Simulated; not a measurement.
# F6Mo2, r2SCAN with spin-orbit coupling: a self-consistent calculation at fixed positions

Program: an electronic-structure code (development build), plane waves with its own PAW datasets. The cell is strained, with displaced atoms. It was generated, and needn't be a real material.

## Input

Lengths are in Å, energies in eV and positions fractional. Keys for the starting density, mixing and convergence are left out.

```yaml
crystal:
  lattice:
    - [2.416369, -4.675469, 0.02416]
    - [2.394886, -1.700393, -4.415557]
    - [5.90605, 0.096166, 0.093787]
  atoms:
    - { symbol: F, position: [0.383968, 0.732541, 0.749211] }
    - { symbol: F, position: [0.128375, 0.364214, 0.751167] }
    - { symbol: F, position: [0.746422, 0.109616, 0.764566] }
    - { symbol: F, position: [0.641504, 0.24014, 0.235103] }
    - { symbol: F, position: [0.890401, 0.617727, 0.261062] }
    - { symbol: F, position: [0.232564, 0.884277, 0.249963] }
    - { symbol: Mo, position: [0.979713, 0.01447, 0.009076], spin: 2, spin_axis: [0.99974, 0.01628, 0.01588] }
    - { symbol: Mo, position: [0.482442, 0.508977, 0.520235], spin: -2, spin_axis: [0.99974, 0.01628, 0.01588] }
kpoints:
  mp_grid: { grid: [4, 4, 4], shift: [0.0, 0.5, 0.5] }
magnetization:
  noncollinear: true
  spin_orbit: true
scf:
  occupations: { method: fermi_dirac }
hamiltonian:
  pseudopotentials: { kind: paw_fr }
  xc: r2scan
basis:
  ecutwfc: 500
```

## Result

- Free energy: -14784.5198 eV per cell, -1848.0650 eV per atom (its zero depends on the PAW datasets)
- Energy extrapolated to zero smearing: -14784.5198 eV per cell
- Valence electrons: 70
- k-points at the start of the run: 64
- Spin: spinor wavefunctions
- Total spin moment of the cell: about (0.0, 0.0, 0.0) μB

Electrons near each atom are the smooth valence density's integral over a sphere (radii in Å: F 0.96, Mo 1.40). The spheres may overlap, only waves up to 11 Å⁻¹ are summed, and the values aren't ionic charges. The spin moments are the program's own, under a smooth weight round each atom that overlaps its neighbours', so an atom can show some of a neighbour's spin and they needn't add up to the total.

| Atom | Electrons | Spin moment (x, y, z), μB |
|---|---|---|
| F 1 | 6.78 | -0.17, 0.00, 0.00 |
| F 2 | 6.77 | -0.02, 0.00, 0.00 |
| F 3 | 6.74 | 0.06, 0.00, 0.00 |
| F 4 | 6.79 | 0.19, 0.00, 0.00 |
| F 5 | 6.72 | 0.02, 0.00, 0.00 |
| F 6 | 6.74 | 0.06, 0.00, 0.00 |
| Mo 7 | 12.70 | 2.02, 0.03, 0.03 |
| Mo 8 | 12.43 | -2.03, -0.03, -0.03 |

Long-wave Fourier components of the smooth valence density, as the integral over the cell of the density times exp(-iG·r), in electrons:

| h k l | d, Å | Re | Im |
|---|---|---|---|
| 0 0 1 | 5.086 | 0.87 | 0.72 |
| 0 1 0 | 4.448 | 0.48 | -0.68 |
| 1 0 0 | 4.386 | 1.14 | 0.38 |
| 1 1 1 | 4.359 | 1.10 | 0.65 |
| 1 0 1 | 3.951 | 23.0 | -0.81 |
| 0 1 1 | 3.929 | 23.7 | -4.80 |
| 1 1 0 | 3.923 | 23.8 | 1.64 |
| 0 1 -1 | 2.966 | 11.7 | -0.49 |
| 1 0 -1 | 2.921 | 9.54 | 5.56 |
| 1 1 2 | 2.916 | 9.97 | -3.64 |
| 1 -1 0 | 2.672 | -0.43 | 3.55 |
| 1 2 1 | 2.651 | -2.49 | -2.84 |
| 2 1 1 | 2.631 | -0.23 | 0.79 |
| 1 0 2 | 2.553 | -1.44 | 2.26 |

This state isn't known to be the ground state.
